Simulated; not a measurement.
# Li2ZnSb, PBE: a self-consistent calculation at fixed positions

Program: an electronic-structure code (development build), plane waves with its own PAW datasets. The cell is a known structure type with other elements put in, at an estimated volume. It was generated, and needn't be a real material.

## Input

Lengths are in Å, energies in eV and positions fractional. Keys for the starting density, mixing and convergence are left out.

```yaml
crystal:
  lattice:
    - [0.0, 3.325515, 3.325515]
    - [3.325515, 0.0, 3.325515]
    - [3.325515, 3.325515, 0.0]
  atoms:
    - { symbol: Li, position: [0.5, 0.5, 0.5] }
    - { symbol: Zn, position: [0.75, 0.75, 0.75] }
    - { symbol: Sb, position: [0.0, 0.0, 0.0] }
    - { symbol: Li, position: [0.25, 0.25, 0.25] }
kpoints:
  mp_grid: { grid: [5, 5, 5], shift: [0.0, 0.0, 0.0] }
magnetization:
  spin_polarized: false
scf:
  occupations: { method: fermi_dirac }
  lower_state_search: "off"
hamiltonian:
  pseudopotentials: { kind: paw }
  xc: pbe
basis:
  ecutwfc: 420
```

## Result

- Free energy: -10213.9822 eV per cell, -2553.4955 eV per atom (its zero depends on the PAW datasets)
- Energy extrapolated to zero smearing: -10213.9467 eV per cell
- Valence electrons: 33
- k-points at the start of the run: 10
- Spin: not polarised

Electrons near each atom are the smooth valence density's integral over a sphere (radii in Å: Li 1.40, Zn 1.40, Sb 1.40). The spheres may overlap, only waves up to 11 Å⁻¹ are summed, and the values aren't ionic charges.

| Atom | Electrons |
|---|---|
| Li 1 | 2.53 |
| Zn 2 | 11.12 |
| Sb 3 | 13.10 |
| Li 4 | 2.64 |

Long-wave Fourier components of the smooth valence density, as the integral over the cell of the density times exp(-iG·r), in electrons:

| h k l | d, Å | Re | Im |
|---|---|---|---|
| 0 1 0 | 3.840 | 8.54 | 7.39 |
| 1 0 0 | 3.840 | 8.54 | 7.39 |
| 1 1 1 | 3.840 | 8.54 | -7.39 |
| 0 0 1 | 3.840 | 8.54 | 7.39 |
| 1 1 0 | 3.325 | 0.72 | 0.00 |
| 0 1 1 | 3.325 | 0.72 | 0.00 |
| 1 0 1 | 3.325 | 0.72 | 0.00 |
| 1 -1 0 | 2.352 | 17.4 | 0.00 |
| 0 1 -1 | 2.352 | 17.4 | 0.00 |
| 1 0 -1 | 2.352 | 17.4 | 0.00 |
| 1 2 1 | 2.352 | 17.4 | 0.00 |
| 2 1 1 | 2.352 | 17.4 | 0.00 |
| 1 1 2 | 2.352 | 17.4 | 0.00 |
| 0 2 1 | 2.005 | 4.34 | -4.88 |

This state isn't known to be the ground state.
